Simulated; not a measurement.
# NiCl2, PBEsol with spin-orbit coupling: a self-consistent calculation at fixed positions

Program: an electronic-structure code (development build), plane waves with its own PAW datasets. The cell is a known structure type with other elements put in, then strained and with its atoms displaced. It was generated, and needn't be a real material.

## Input

Lengths are in Å, energies in eV and positions fractional. Keys for the starting density, mixing and convergence are left out.

```yaml
crystal:
  lattice:
    - [1.734585, 3.039385, -0.014119]
    - [-1.695164, 3.016625, -0.002989]
    - [-0.018418, -0.016345, 5.732134]
  atoms:
    - { symbol: Ni, position: [0.995544, 0.988732, 0.982177], spin: 2, spin_axis: [-0.27866, -0.84533, 0.45581] }
    - { symbol: Cl, position: [0.313966, 0.351655, 0.252479] }
    - { symbol: Cl, position: [0.805633, 0.498204, 0.732243] }
kpoints:
  mp_grid: { grid: [6, 6, 3], shift: [0.0, 0.5, 0.5] }
magnetization:
  noncollinear: true
  spin_orbit: true
scf:
  occupations: { method: fermi_dirac }
hamiltonian:
  pseudopotentials: { kind: paw_fr }
  xc: pbesol
basis:
  ecutwfc: 420
```

## Result

- Free energy: -7928.0105 eV per cell, -2642.6702 eV per atom (its zero depends on the PAW datasets)
- Energy extrapolated to zero smearing: -7927.9985 eV per cell
- Valence electrons: 32
- k-points at the start of the run: 108
- Spin: spinor wavefunctions
- Total spin moment of the cell: about (0.7, -1.8, 0.0) μB

Electrons near each atom are the smooth valence density's integral over a sphere (radii in Å: Ni 1.38, Cl 1.28). The spheres may overlap, only waves up to 11 Å⁻¹ are summed, and the values aren't ionic charges. The spin moments are the program's own, under a smooth weight round each atom that overlaps its neighbours', so an atom can show some of a neighbour's spin and they needn't add up to the total.

| Atom | Electrons | Spin moment (x, y, z), μB |
|---|---|---|
| Ni 1 | 17.32 | 0.48, -1.30, 0.03 |
| Cl 2 | 6.14 | 0.08, -0.20, 0.00 |
| Cl 3 | 6.25 | 0.08, -0.22, 0.00 |

Long-wave Fourier components of the smooth valence density, as its integral over the cell times exp(-iG·r), in electrons:

| h k l | d, Å | Re | Im |
|---|---|---|---|
| 0 0 1 | 5.732 | 15.5 | 1.79 |
| 1 1 0 | 3.028 | 10.5 | 1.03 |
| 1 0 0 | 3.001 | 13.3 | 0.45 |
| 0 1 0 | 2.967 | 7.90 | -1.87 |
| 0 0 2 | 2.866 | 6.44 | 2.33 |
| 1 1 -1 | 2.683 | 7.61 | -0.43 |
| 1 1 1 | 2.671 | 17.7 | 3.42 |
| 1 0 -1 | 2.668 | 17.9 | -3.40 |
| 1 0 1 | 2.650 | 7.19 | 3.62 |
| 0 1 1 | 2.638 | 10.5 | 1.16 |
| 0 1 -1 | 2.632 | 15.1 | 0.60 |
| 1 1 -2 | 2.087 | 12.4 | -1.36 |
| 1 0 -2 | 2.081 | 10.4 | -2.01 |
| 1 1 2 | 2.076 | 11.2 | 3.63 |

This state isn't known to be the ground state.
